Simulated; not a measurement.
# KF3Hg, PBE: a self-consistent calculation at fixed positions

Program: an electronic-structure code (development build), plane waves with its own PAW datasets. The cell is a known structure type with other elements put in, at an estimated volume. It was generated, and needn't be a real material.

## Input

Lengths are in Å, energies in eV and positions fractional. Keys for the starting density, mixing and convergence are left out.

```yaml
crystal:
  lattice:
    - [4.267341, 0.0, 0.0]
    - [0.0, 4.267341, 0.0]
    - [0.0, 0.0, 4.267341]
  atoms:
    - { symbol: K, position: [0.0, 0.0, 0.0] }
    - { symbol: F, position: [0.5, 0.5, 0.0] }
    - { symbol: F, position: [0.0, 0.5, 0.5] }
    - { symbol: F, position: [0.5, 0.0, 0.5] }
    - { symbol: Hg, position: [0.5, 0.5, 0.5] }
kpoints:
  mp_grid: { grid: [4, 4, 4], shift: [0.5, 0.5, 0.5] }
magnetization:
  spin_polarized: false
scf:
  occupations: { method: fermi_dirac, width: 0.0689 }
  lower_state_search: "off"
hamiltonian:
  pseudopotentials: { kind: paw }
  xc: pbe
basis:
  ecutwfc: 420
```

## Result

- Free energy: -17776.7486 eV per cell, -3555.3497 eV per atom (its zero depends on the PAW datasets)
- Energy extrapolated to zero smearing: -17776.7486 eV per cell
- Valence electrons: 50
- k-points at the start of the run: 4
- Spin: not polarised

Electrons near each atom are the smooth valence density's integral over a sphere (radii in Å: K 1.40, F 0.96, Hg 1.40). The spheres may overlap, only waves up to 11 Å⁻¹ are summed, and the values aren't ionic charges.

| Atom | Electrons |
|---|---|
| K 1 | 7.79 |
| F 2 | 6.73 |
| F 3 | 6.73 |
| F 4 | 6.73 |
| Hg 5 | 18.82 |

Long-wave Fourier components of the smooth valence density, as its integral over the cell times exp(-iG·r), in electrons:

| h k l | d, Å | Re | Im |
|---|---|---|---|
| 0 0 1 | 4.267 | -15.3 | 0.00 |
| 0 1 0 | 4.267 | -15.3 | 0.00 |
| 1 0 0 | 4.267 | -15.3 | 0.00 |
| 0 1 1 | 3.018 | 12.1 | 0.00 |
| 0 1 -1 | 3.018 | 12.1 | 0.00 |
| 1 0 1 | 3.018 | 12.1 | 0.00 |
| 1 0 -1 | 3.018 | 12.1 | 0.00 |
| 1 1 0 | 3.018 | 12.1 | 0.00 |
| 1 -1 0 | 3.018 | 12.1 | 0.00 |
| 1 1 1 | 2.464 | 8.22 | 0.00 |
| 1 1 -1 | 2.464 | 8.22 | 0.00 |
| 1 -1 1 | 2.464 | 8.22 | 0.00 |
| 1 -1 -1 | 2.464 | 8.22 | 0.00 |
| 0 0 2 | 2.134 | 24.8 | 0.00 |

This state isn't known to be the ground state.
